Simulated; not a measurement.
# DyMg2B2, r2SCAN: a self-consistent calculation at fixed positions

Program: an electronic-structure code (development build), plane waves with its own PAW datasets. The cell is a known structure type with other elements put in, at an estimated volume. It was generated, and needn't be a real material.

## Input

Lengths are in Å, energies in eV and positions fractional. Keys for the starting density, mixing and convergence are left out.

```yaml
crystal:
  lattice:
    - [0.0, 3.669046, 0.0]
    - [3.669046, 0.0, 0.0]
    - [1.834523, 1.834523, -4.89673]
  atoms:
    - { symbol: Dy, position: [0.0, 0.0, 0.0] }
    - { symbol: Mg, position: [0.75, 0.25, 0.5] }
    - { symbol: Mg, position: [0.25, 0.75, 0.5] }
    - { symbol: B, position: [0.375, 0.375, 0.25] }
    - { symbol: B, position: [0.625, 0.625, 0.75] }
kpoints:
  mp_grid: { grid: [5, 5, 4], shift: [0.5, 0.5, 0.5] }
magnetization:
  spin_polarized: false
scf:
  occupations: { method: fermi_dirac }
hamiltonian:
  pseudopotentials: { kind: paw }
  xc: r2scan
basis:
  ecutwfc: 500
```

## Result

- Free energy: -14777.0548 eV per cell, -2955.4110 eV per atom (its zero depends on the PAW datasets)
- Energy extrapolated to zero smearing: -14776.9197 eV per cell
- Valence electrons: 46
- k-points at the start of the run: 50 (the crystal's symmetry wasn't imposed)
- Spin: not polarised

Electrons near each atom are the smooth valence density's integral over a sphere (radii in Å: Dy 1.40, Mg 1.40, B 1.15). The spheres may overlap, only waves up to 11 Å⁻¹ are summed, and the values aren't ionic charges.

| Atom | Electrons |
|---|---|
| Dy 1 | 17.92 |
| Mg 2 | 9.88 |
| Mg 3 | 9.88 |
| B 4 | 2.75 |
| B 5 | 2.75 |

Long-wave Fourier components of the smooth valence density, as its integral over the cell times exp(-iG·r), in electrons:

| h k l | d, Å | Re | Im |
|---|---|---|---|
| 0 0 1 | 4.897 | -0.79 | 0.00 |
| 0 1 0 | 3.436 | 11.3 | 0.00 |
| 1 0 0 | 3.436 | 11.3 | 0.00 |
| 0 1 1 | 3.436 | 11.3 | 0.00 |
| 1 0 1 | 3.436 | 11.3 | 0.00 |
| 1 1 1 | 2.594 | -0.04 | 0.00 |
| 1 -1 0 | 2.594 | -0.03 | 0.00 |
| 0 0 2 | 2.448 | 21.6 | 0.00 |
| 0 1 -1 | 2.439 | 12.1 | 0.00 |
| 1 0 -1 | 2.439 | 12.1 | 0.00 |
| 0 1 2 | 2.439 | 12.1 | 0.00 |
| 1 0 2 | 2.439 | 12.1 | 0.00 |
| 1 1 0 | 2.292 | 22.4 | 0.00 |
| 1 1 2 | 2.292 | 22.4 | 0.00 |

This state isn't known to be the ground state.
